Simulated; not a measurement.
# Ba3Rb2S7, r2SCAN: a self-consistent calculation at fixed positions

Program: an electronic-structure code (development build), plane waves with its own PAW datasets. The cell is a known structure type with other elements put in, at an estimated volume. It was generated, and needn't be a real material.

## Input

Lengths are in Å, energies in eV and positions fractional. Keys for the starting density, mixing and convergence are left out.

```yaml
crystal:
  lattice:
    - [0.0, 5.342738, 0.0]
    - [5.342738, 0.0, 0.0]
    - [2.671369, 2.671369, -13.629685]
  atoms:
    - { symbol: Ba, position: [0.0, 0.0, 0.0] }
    - { symbol: Ba, position: [0.1818, 0.1818, 0.6364] }
    - { symbol: Ba, position: [0.8182, 0.8182, 0.3636] }
    - { symbol: Rb, position: [0.40042, 0.40042, 0.19916] }
    - { symbol: Rb, position: [0.59958, 0.59958, 0.80084] }
    - { symbol: S, position: [0.9048, 0.4048, 0.1904] }
    - { symbol: S, position: [0.4048, 0.9048, 0.1904] }
    - { symbol: S, position: [0.0952, 0.5952, 0.8096] }
    - { symbol: S, position: [0.5952, 0.0952, 0.8096] }
    - { symbol: S, position: [0.3023, 0.3023, 0.3954] }
    - { symbol: S, position: [0.6977, 0.6977, 0.6046] }
    - { symbol: S, position: [0.5, 0.5, 0.0] }
kpoints:
  mp_grid: { grid: [4, 4, 2], shift: [0.0, 0.0, 0.5] }
magnetization:
  spin_polarized: false
scf:
  occupations: { method: fermi_dirac }
  lower_state_search: "off"
hamiltonian:
  pseudopotentials: { kind: paw }
  xc: r2scan
basis:
  ecutwfc: 500
```

## Result

- Free energy: -30796.6151 eV per cell, -2566.3846 eV per atom (its zero depends on the PAW datasets)
- Energy extrapolated to zero smearing: -30796.3954 eV per cell
- Valence electrons: 90
- k-points at the start of the run: 10
- Spin: not polarised

Electrons near each atom are the smooth valence density's integral over a sphere (radii in Å: Ba 1.40, Rb 1.40, S 1.32). The spheres may overlap, only waves up to 11 Å⁻¹ are summed, and the values aren't ionic charges.

| Atom | Electrons |
|---|---|
| Ba 1 | 7.23 |
| Ba 2 | 7.25 |
| Ba 3 | 7.25 |
| Rb 4 | 7.75 |
| Rb 5 | 7.75 |
| S 6 | 5.15 |
| S 7 | 5.15 |
| S 8 | 5.15 |
| S 9 | 5.15 |
| S 10 | 5.14 |
| S 11 | 5.14 |
| S 12 | 5.05 |

Long-wave Fourier components of the smooth valence density, as its integral over the cell times exp(-iG·r), in electrons:

| h k l | d, Å | Re | Im |
|---|---|---|---|
| 0 0 1 | 13.630 | 7.59 | 0.00 |
| 0 0 2 | 6.815 | -14.1 | 0.00 |
| 0 1 0 | 5.243 | -6.63 | 0.00 |
| 0 1 1 | 5.243 | -6.63 | 0.00 |
| 1 0 0 | 5.243 | -6.63 | 0.00 |
| 1 0 1 | 5.243 | -6.63 | 0.00 |
| 0 1 2 | 4.606 | 1.34 | 0.00 |
| 0 1 -1 | 4.606 | 1.34 | 0.00 |
| 1 0 2 | 4.606 | 1.34 | 0.00 |
| 1 0 -1 | 4.606 | 1.34 | 0.00 |
| 0 0 3 | 4.543 | -2.33 | 0.00 |
| 0 1 3 | 3.816 | 12.5 | 0.00 |
| 0 1 -2 | 3.816 | 12.5 | 0.00 |
| 1 0 3 | 3.816 | 12.5 | 0.00 |

This state isn't known to be the ground state.
